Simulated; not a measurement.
# GeCsI3, a composed functional: a self-consistent calculation at fixed positions

Program: an electronic-structure code (development build), plane waves with its own PAW datasets. The cell is a known structure type with other elements put in, at an estimated volume, with no exact symmetry. It was generated, and needn't be a real material.

## Input

Lengths are in Å, energies in eV and positions fractional. Keys for the starting density, mixing and convergence are left out.

```yaml
crystal:
  lattice:
    - [6.08509209, 0.11537598, 0.0443415]
    - [0.11537598, 6.25625112, -0.04995689]
    - [0.0443415, -0.04995689, 6.11880729]
  atoms:
    - { symbol: Ge, position: [0.057154, 0.979082, 0.012289] }
    - { symbol: Cs, position: [0.496334, 0.529847, 0.482506] }
    - { symbol: I, position: [0.505372, 0.017372, 0.003245] }
    - { symbol: I, position: [0.000689, 0.587798, 0.025996] }
    - { symbol: I, position: [0.100503, 0.977964, 0.482945] }
kpoints:
  mp_grid: { grid: [3, 3, 3], shift: [0.0, 0.0, 0.5] }
magnetization:
  spin_polarized: false
scf:
  occupations: { method: fermi_dirac }
  lower_state_search: "off"
hamiltonian:
  pseudopotentials: { kind: paw }
  xc: { exchange: { b88: 0.31, rpbe: 0.69 }, correlation: pbe }
basis:
  ecutwfc: 420
```

## Result

- Free energy: -32568.5053 eV per cell, -6513.7011 eV per atom (its zero depends on the PAW datasets)
- Energy extrapolated to zero smearing: -32568.5053 eV per cell
- Valence electrons: 74
- k-points at the start of the run: 14
- Spin: not polarised

Electrons near each atom are the smooth valence density's integral over a sphere (radii in Å: Ge 1.40, Cs 1.40, I 1.40). The spheres may overlap, only waves up to 11 Å⁻¹ are summed, and the values aren't ionic charges.

| Atom | Electrons |
|---|---|
| Ge 1 | 12.66 |
| Cs 2 | 6.69 |
| I 3 | 15.11 |
| I 4 | 15.19 |
| I 5 | 15.12 |

Long-wave Fourier components of the smooth valence density, as its integral over the cell times exp(-iG·r), in electrons:

| h k l | d, Å | Re | Im |
|---|---|---|---|
| 0 1 0 | 6.252 | 22.8 | 11.1 |
| 0 0 1 | 6.118 | 20.5 | -5.97 |
| 1 0 0 | 6.081 | 17.0 | -12.8 |
| 1 1 0 | 4.444 | 3.56 | -0.82 |
| 0 1 -1 | 4.409 | 3.78 | 4.19 |
| 1 0 1 | 4.346 | 3.77 | 1.00 |
| 0 1 1 | 4.337 | 6.76 | 3.87 |
| 1 0 -1 | 4.281 | 6.03 | 7.38 |
| 1 -1 0 | 4.280 | 0.18 | -20.9 |
| 1 1 -1 | 3.597 | -25.5 | 12.0 |
| 1 1 1 | 3.594 | -25.1 | 11.0 |
| 1 -1 1 | 3.543 | -26.3 | -4.67 |
| 1 -1 -1 | 3.471 | -21.5 | -4.24 |
| 0 2 0 | 3.126 | 37.4 | -7.56 |

This state isn't known to be the ground state.
